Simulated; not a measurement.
# Al2LuP2, r2SCAN: a self-consistent calculation at fixed positions

Program: an electronic-structure code (development build), plane waves with its own PAW datasets. The cell is disordered. It was generated, and needn't be a real material.

## Input

Lengths are in Å, energies in eV and positions fractional. Keys for the starting density, mixing and convergence are left out.

```yaml
crystal:
  lattice:
    - [3.927797, 0.257248, -0.583571]
    - [-1.27554, 5.096057, -0.014852]
    - [-0.167794, 0.005993, 5.160015]
  atoms:
    - { symbol: Al, position: [0.942383, 0.392873, 0.904011] }
    - { symbol: Al, position: [0.506892, 0.105902, 0.163612] }
    - { symbol: Lu, position: [0.993561, 0.715462, 0.410065] }
    - { symbol: P, position: [0.611614, 0.769549, 0.847647] }
    - { symbol: P, position: [0.362319, 0.279279, 0.582745] }
kpoints:
  mp_grid: { grid: [5, 4, 4], shift: [0.0, 0.0, 0.0] }
magnetization:
  spin_polarized: false
scf:
  occupations: { method: fermi_dirac }
  lower_state_search: "off"
hamiltonian:
  pseudopotentials: { kind: paw }
  xc: r2scan
basis:
  ecutwfc: 500
```

## Result

- Free energy: -17343.6036 eV per cell, -3468.7207 eV per atom (its zero depends on the PAW datasets)
- Energy extrapolated to zero smearing: -17343.5605 eV per cell
- Valence electrons: 41
- k-points at the start of the run: 42
- Spin: not polarised

Electrons near each atom are the smooth valence density's integral over a sphere (radii in Å: Al 1.40, Lu 1.40, P 1.39). The spheres may overlap, only waves up to 11 Å⁻¹ are summed, and the values aren't ionic charges.

| Atom | Electrons |
|---|---|
| Al 1 | 2.02 |
| Al 2 | 1.98 |
| Lu 3 | 22.76 |
| P 4 | 4.41 |
| P 5 | 4.41 |

Long-wave Fourier components of the smooth valence density, as its integral over the cell times exp(-iG·r), in electrons:

| h k l | d, Å | Re | Im |
|---|---|---|---|
| 0 1 0 | 5.169 | -4.82 | 18.8 |
| 0 0 1 | 5.078 | -16.8 | -7.26 |
| 1 0 0 | 3.853 | 15.5 | 0.92 |
| 0 1 -1 | 3.671 | -5.07 | -14.0 |
| 0 1 1 | 3.576 | 12.5 | -11.5 |
| 1 -1 0 | 3.392 | -1.38 | -17.5 |
| 1 0 -1 | 3.376 | -14.8 | 12.9 |
| 1 -1 -1 | 3.026 | 11.3 | 12.6 |
| 1 1 0 | 2.855 | -6.85 | 16.1 |
| 1 0 1 | 2.833 | -13.6 | -8.57 |
| 1 1 -1 | 2.663 | -5.13 | -15.6 |
| 1 -1 1 | 2.653 | -7.46 | 17.0 |
| 0 2 0 | 2.584 | -16.3 | -5.74 |
| 0 0 2 | 2.539 | 6.78 | 13.9 |

This state isn't known to be the ground state.
